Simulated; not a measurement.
# PYb, PBE: a self-consistent calculation at fixed positions

Program: an electronic-structure code (development build), plane waves with its own PAW datasets. The cell is a known structure type with other elements put in, then strained and with its atoms displaced. It was generated, and needn't be a real material.

## Input

Lengths are in Å, energies in eV and positions fractional. Keys for the starting density, mixing and convergence are left out.

```yaml
crystal:
  lattice:
    - [0.037396, 2.728626, 2.67837]
    - [2.728337, 0.011262, 2.704504]
    - [2.815454, 2.841878, -0.075855]
  atoms:
    - { symbol: P, position: [0.503467, 0.494912, 0.482067] }
    - { symbol: Yb, position: [0.024248, 0.011429, 0.994636], spin: 2.24 }
kpoints:
  mp_grid: { grid: [6, 6, 6], shift: [0.0, 0.0, 0.5] }
magnetization:
  spin_polarized: true
scf:
  occupations: { method: fermi_dirac, width: 0.0355 }
  lower_state_search: "off"
hamiltonian:
  pseudopotentials: { kind: paw }
  xc: pbe
basis:
  ecutwfc: 420
```

## Result

- Free energy: -14552.9597 eV per cell, -7276.4799 eV per atom (its zero depends on the PAW datasets)
- Valence electrons: 29
- Spin: collinear
- Total spin moment of the cell: about 0.3 μB

Electrons near each atom are the smooth valence density's integral over a sphere (radii in Å: P 1.39, Yb 1.40). The spheres may overlap, only waves up to 11 Å⁻¹ are summed, and the values aren't ionic charges. The spin moments are the program's own, from other spheres that don't overlap.

| Atom | Electrons | Spin moment, μB |
|---|---|---|
| P 1 | 4.65 | 0.03 |
| Yb 2 | 22.14 | 0.21 |

Long-wave Fourier components of the smooth valence density, as its integral over the cell times exp(-iG·r), in electrons:

| h k l | d, Å | Re | Im |
|---|---|---|---|
| 0 0 1 | 3.286 | 15.0 | 0.33 |
| 1 1 1 | 3.167 | 14.6 | -3.48 |
| 0 1 0 | 3.151 | 14.8 | -1.28 |
| 1 0 0 | 3.112 | 14.6 | -2.51 |
| 1 0 1 | 2.776 | 17.0 | -1.70 |
| 0 1 1 | 2.751 | 17.0 | -0.36 |
| 1 1 0 | 2.728 | 16.5 | -3.39 |
| 1 1 2 | 1.999 | 12.0 | -1.77 |
| 0 1 -1 | 1.982 | 11.9 | -1.25 |
| 1 0 -1 | 1.954 | 11.6 | -2.16 |
| 1 2 1 | 1.921 | 11.1 | -2.89 |
| 1 -1 0 | 1.912 | 11.4 | -0.92 |
| 2 1 1 | 1.911 | 10.8 | -3.75 |
| 1 0 2 | 1.711 | 9.85 | -0.82 |

This state isn't known to be the ground state.
